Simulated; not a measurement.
# O7Cu3YBa2, r2SCAN: a self-consistent calculation at fixed positions

Program: an electronic-structure code (development build), plane waves with its own PAW datasets. The cell is disordered. It was generated, and needn't be a real material.

## Input

Lengths are in Å, energies in eV and positions fractional. Keys for the starting density, mixing and convergence are left out.

```yaml
crystal:
  lattice:
    - [5.901538, 1.25263, 0.81485]
    - [-0.258534, 5.158614, 3.204546]
    - [-0.262724, -1.086544, 5.005946]
  atoms:
    - { symbol: O, position: [0.306945, 0.778567, 0.512049] }
    - { symbol: O, position: [0.181297, 0.573929, 0.485932] }
    - { symbol: Cu, position: [0.580281, 0.508055, 0.606987] }
    - { symbol: "Y", position: [0.598433, 0.813647, 0.054744] }
    - { symbol: Cu, position: [0.601211, 0.21362, 0.379551] }
    - { symbol: Cu, position: [0.880333, 0.826511, 0.590404] }
    - { symbol: O, position: [0.941511, 0.650688, 0.315009] }
    - { symbol: O, position: [0.8296, 0.41774, 0.365976] }
    - { symbol: O, position: [0.28711, 0.016659, 0.235821] }
    - { symbol: O, position: [0.540839, 0.880513, 0.566277] }
    - { symbol: O, position: [0.864756, 0.452772, 0.834307] }
    - { symbol: Ba, position: [0.22519, 0.512374, 0.00413] }
    - { symbol: Ba, position: [0.163459, 0.137751, 0.657329] }
kpoints:
  mp_grid: { grid: [3, 3, 4], shift: [0.5, 0.5, 0.5] }
magnetization:
  spin_polarized: false
scf:
  occupations: { method: gaussian, width: 0.0157 }
  lower_state_search: "off"
hamiltonian:
  pseudopotentials: { kind: paw }
  xc: r2scan
basis:
  ecutwfc: 500
```

## Result

- Free energy: -39647.7858 eV per cell, -3049.8297 eV per atom (its zero depends on the PAW datasets)
- Energy extrapolated to zero smearing: -39647.7858 eV per cell
- Valence electrons: 130
- k-points at the start of the run: 18
- Spin: not polarised

Electrons near each atom are the smooth valence density's integral over a sphere (radii in Å: O 0.95, Cu 1.40, Y 1.40, Ba 1.40). The spheres may overlap, only waves up to 11 Å⁻¹ are summed, and the values aren't ionic charges.

| Atom | Electrons |
|---|---|
| O 1 | 5.67 |
| O 2 | 5.66 |
| Cu 3 | 18.94 |
| Y 4 | 8.78 |
| Cu 5 | 18.66 |
| Cu 6 | 18.81 |
| O 7 | 5.67 |
| O 8 | 5.63 |
| O 9 | 5.63 |
| O 10 | 5.72 |
| O 11 | 5.60 |
| Ba 12 | 7.56 |
| Ba 13 | 7.56 |

Long-wave Fourier components of the smooth valence density, as the integral over the cell of the density times exp(-iG·r), in electrons:

| h k l | d, Å | Re | Im |
|---|---|---|---|
| 1 0 0 | 5.956 | -13.4 | 19.5 |
| 0 1 0 | 5.603 | -12.4 | 13.2 |
| 0 0 1 | 4.827 | -47.6 | 3.19 |
| 1 1 0 | 4.572 | -0.70 | 6.69 |
| 0 1 1 | 4.477 | -11.7 | -11.3 |
| 1 1 1 | 3.828 | -6.96 | -9.23 |
| 1 0 -1 | 3.814 | 10.6 | -21.4 |
| 1 -1 0 | 3.721 | 0.61 | -19.1 |
| 1 0 1 | 3.689 | 3.75 | -9.11 |
| 1 -1 -1 | 3.373 | 2.19 | -6.61 |
| 0 1 -1 | 3.167 | 14.8 | 3.36 |
| 2 0 0 | 2.978 | 4.02 | -9.98 |
| 1 1 -1 | 2.971 | -22.2 | -17.8 |
| 2 1 0 | 2.884 | -23.9 | 9.66 |

This state isn't known to be the ground state.
